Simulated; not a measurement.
# Se8Bi16O16, LDA: a self-consistent calculation at fixed positions

Program: an electronic-structure code (development build), plane waves with its own PAW datasets. The cell is a slab in vacuum. It was generated, and needn't be a real material.

## Input

Lengths are in Å, energies in eV and positions fractional. Keys for the starting density, mixing and convergence are left out.

```yaml
crystal:
  lattice:
    - [14.614332, 0.0, 0.0]
    - [-0.03226, -3.88964, 0.0]
    - [0.0, 0.0, 29.84812253]
  atoms:
    - { symbol: Se, position: [0.327881, 0.393506, 0.33356867] }
    - { symbol: Se, position: [0.770502, 0.875645, 0.38233231] }
    - { symbol: Se, position: [0.184036, 0.371245, 0.43474635] }
    - { symbol: Se, position: [0.62291, 0.9197, 0.49463332] }
    - { symbol: Se, position: [0.055678, 0.346604, 0.55180981] }
    - { symbol: Se, position: [0.474747, 0.892142, 0.60149194] }
    - { symbol: Se, position: [0.91049, 0.367536, 0.65706214] }
    - { symbol: Se, position: [0.310594, 0.838411, 0.71117246] }
    - { symbol: Bi, position: [0.533274, 0.88664, 0.30058652] }
    - { symbol: Bi, position: [0.952618, 0.325498, 0.3631454] }
    - { symbol: Bi, position: [0.369893, 0.900595, 0.40042861] }
    - { symbol: Bi, position: [0.79781, 0.404167, 0.46359172] }
    - { symbol: Bi, position: [0.222177, 0.985662, 0.52459216] }
    - { symbol: Bi, position: [0.641296, 0.427023, 0.57881319] }
    - { symbol: Bi, position: [0.08806, 0.872994, 0.6433519] }
    - { symbol: Bi, position: [0.514672, 0.36665, 0.68790447] }
    - { symbol: Bi, position: [0.727438, 0.37253, 0.28477503] }
    - { symbol: Bi, position: [0.168781, 0.87463, 0.3522192] }
    - { symbol: Bi, position: [0.603848, 0.410943, 0.40290196] }
    - { symbol: Bi, position: [0.012956, 0.859948, 0.45125778] }
    - { symbol: Bi, position: [0.435736, 0.384414, 0.51174184] }
    - { symbol: Bi, position: [0.870417, 0.895078, 0.57921887] }
    - { symbol: Bi, position: [0.295201, 0.435304, 0.6309294] }
    - { symbol: Bi, position: [0.707724, 0.951899, 0.67840244] }
    - { symbol: O, position: [0.351472, 0.951129, 0.32493656] }
    - { symbol: O, position: [0.758645, 0.428702, 0.38313296] }
    - { symbol: O, position: [0.212545, 0.863808, 0.42994606] }
    - { symbol: O, position: [0.622181, 0.478972, 0.49486473] }
    - { symbol: O, position: [0.034705, 0.871183, 0.54191424] }
    - { symbol: O, position: [0.475177, 0.39996, 0.60657508] }
    - { symbol: O, position: [0.902664, 0.845487, 0.658647] }
    - { symbol: O, position: [0.320519, 0.428985, 0.70806702] }
    - { symbol: O, position: [0.845878, 0.906739, 0.32842269] }
    - { symbol: O, position: [0.252153, 0.427116, 0.3749251] }
    - { symbol: O, position: [0.690395, 0.898394, 0.43613124] }
    - { symbol: O, position: [0.122658, 0.354269, 0.48826601] }
    - { symbol: O, position: [0.564942, 0.854854, 0.53888521] }
    - { symbol: O, position: [0.981053, 0.434498, 0.59959996] }
    - { symbol: O, position: [0.399912, 0.857627, 0.65820133] }
    - { symbol: O, position: [0.843169, 0.377536, 0.71522497] }
kpoints:
  mp_grid: { grid: [2, 5, 1], shift: [0.0, 0.0, 0.0] }
magnetization:
  spin_polarized: false
scf:
  occupations: { method: gaussian, width: 0.0766 }
  lower_state_search: "off"
hamiltonian:
  pseudopotentials: { kind: paw }
  xc: lda
efield:
  axis: 3
  dipole_correction: true
basis:
  ecutwfc: 420
```

## Result

- Free energy: -245275.6135 eV per cell, -6131.8903 eV per atom (its zero depends on the PAW datasets)
- Energy extrapolated to zero smearing: -245275.5816 eV per cell
- Valence electrons: 464
- k-points at the start of the run: 6
- Spin: not polarised

Electrons near each atom are the smooth valence density's integral over a sphere (radii in Å: Se 1.40, Bi 1.40, O 0.95). The spheres may overlap, only waves up to 11 Å⁻¹ are summed, and the values aren't ionic charges.

| Atom | Electrons |
|---|---|
| Se 1 | 16.31 |
| Se 2 | 15.90 |
| Se 3 | 15.67 |
| Se 4 | 16.94 |
| Se 5 | 15.60 |
| Se 6 | 15.38 |
| Se 7 | 15.50 |
| Se 8 | 15.94 |
| Bi 9 | 12.68 |
| Bi 10 | 12.66 |
| Bi 11 | 12.74 |
| Bi 12 | 12.65 |
| Bi 13 | 12.69 |
| Bi 14 | 12.69 |
| Bi 15 | 12.63 |
| Bi 16 | 12.65 |
| Bi 17 | 12.60 |
| Bi 18 | 12.79 |
| Bi 19 | 12.63 |
| Bi 20 | 12.68 |
| Bi 21 | 12.65 |
| Bi 22 | 12.63 |
| Bi 23 | 12.68 |
| Bi 24 | 12.60 |
| O 25 | 5.71 |
| O 26 | 5.75 |
| O 27 | 5.65 |
| O 28 | 5.78 |
| O 29 | 5.62 |
| O 30 | 5.67 |
| O 31 | 5.65 |
| O 32 | 5.84 |
| O 33 | 5.50 |
| O 34 | 5.91 |
| O 35 | 5.69 |
| O 36 | 5.68 |
| O 37 | 5.93 |
| O 38 | 5.70 |
| O 39 | 5.61 |
| O 40 | 5.38 |

Long-wave Fourier components of the smooth valence density, as its integral over the cell times exp(-iG·r), in electrons:

| h k l | d, Å | Re | Im |
|---|---|---|---|
| 0 0 1 | 29.848 | -325 | 9.78 |
| 0 0 2 | 14.924 | 52.4 | -2.14 |
| 1 0 0 | 14.614 | -21.0 | 0.06 |
| 1 0 1 | 13.125 | 13.0 | 1.84 |
| 1 0 -1 | 13.125 | -5.55 | 0.00 |
| 1 0 2 | 10.441 | 22.0 | 2.85 |
| 1 0 -2 | 10.441 | 18.7 | -1.82 |
| 0 0 3 | 9.949 | 100 | -14.8 |
| 1 0 3 | 8.224 | -23.9 | -14.2 |
| 1 0 -3 | 8.224 | 1.35 | 0.37 |
| 0 0 4 | 7.462 | -63.2 | 17.1 |
| 2 0 0 | 7.307 | -19.2 | 4.27 |
| 2 0 1 | 7.097 | -20.3 | 57.7 |
| 2 0 -1 | 7.097 | 25.2 | -20.5 |

This state isn't known to be the ground state.
